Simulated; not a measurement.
# Ge4N6Li, BLYP with spin-orbit coupling: a self-consistent calculation at fixed positions

Program: an electronic-structure code (development build), plane waves with its own PAW datasets. The cell is a known structure type with other elements put in, then strained and with its atoms displaced. It was generated, and needn't be a real material.

## Input

Lengths are in Å, energies in eV and positions fractional. Keys for the starting density, mixing and convergence are left out.

```yaml
crystal:
  lattice:
    - [-0.063012, 4.743166, 0.044607]
    - [4.127683, -2.426158, 0.009068]
    - [2.680398, -0.09428, -6.14423]
  atoms:
    - { symbol: Ge, position: [0.360214, 0.680926, 0.504057] }
    - { symbol: Ge, position: [0.686622, 0.344811, 0.505247] }
    - { symbol: Ge, position: [0.113068, 0.258781, 0.88337] }
    - { symbol: Ge, position: [0.86799, 0.769297, 0.101499] }
    - { symbol: "N", position: [0.354181, 0.778761, 0.15092] }
    - { symbol: "N", position: [0.58352, 0.193117, 0.818703] }
    - { symbol: Li, position: [0.978039, 0.991087, 0.516929] }
    - { symbol: "N", position: [0.612085, 0.708249, 0.821485] }
    - { symbol: "N", position: [0.898064, 0.28965, 0.194822] }
    - { symbol: "N", position: [0.414772, 0.300691, 0.195747] }
    - { symbol: "N", position: [0.056098, 0.681525, 0.805964] }
kpoints:
  mp_grid: { grid: [5, 5, 3], shift: [0.0, 0.5, 0.0] }
magnetization:
  noncollinear: true
  spin_orbit: true
scf:
  occupations: { method: fermi_dirac }
hamiltonian:
  pseudopotentials: { kind: paw_fr }
  xc: blyp
basis:
  ecutwfc: 420
```

## Result

- Free energy: -19715.8572 eV per cell, -1792.3507 eV per atom (its zero depends on the PAW datasets)
- Energy extrapolated to zero smearing: -19715.7661 eV per cell
- Valence electrons: 89
- k-points at the start of the run: 38
- Spin: spinor wavefunctions, with every site's spin moment under 0.01 μB

Electrons near each atom are the smooth valence density's integral over a sphere (radii in Å: Ge 1.40, N 1.02, Li 1.40). The spheres may overlap, only waves up to 11 Å⁻¹ are summed, and the values aren't ionic charges.

| Atom | Electrons |
|---|---|
| Ge 1 | 12.97 |
| Ge 2 | 13.17 |
| Ge 3 | 13.56 |
| Ge 4 | 13.59 |
| N 5 | 4.42 |
| N 6 | 4.51 |
| Li 7 | 3.17 |
| N 8 | 4.55 |
| N 9 | 4.46 |
| N 10 | 4.48 |
| N 11 | 4.51 |

Long-wave Fourier components of the smooth valence density, as its integral over the cell times exp(-iG·r), in electrons:

| h k l | d, Å | Re | Im |
|---|---|---|---|
| 0 0 1 | 6.164 | 2.94 | 2.17 |
| 1 -1 0 | 4.044 | 0.89 | 1.86 |
| 0 1 1 | 3.984 | 14.9 | -0.37 |
| 1 0 0 | 3.982 | 1.24 | 3.30 |
| 1 -1 -1 | 3.800 | 22.8 | 0.86 |
| 0 1 0 | 3.767 | -10.4 | 0.92 |
| 1 0 1 | 3.682 | 22.1 | -0.12 |
| 1 0 -1 | 3.087 | 12.3 | -1.73 |
| 0 0 2 | 3.082 | 12.0 | -1.22 |
| 1 -1 1 | 3.076 | 11.0 | -0.06 |
| 0 1 2 | 3.041 | 10.4 | 2.72 |
| 1 -1 -2 | 2.773 | 7.61 | 1.45 |
| 0 1 -1 | 2.767 | 1.65 | 1.30 |
| 1 0 2 | 2.700 | 5.02 | 3.16 |

This state isn't known to be the ground state.
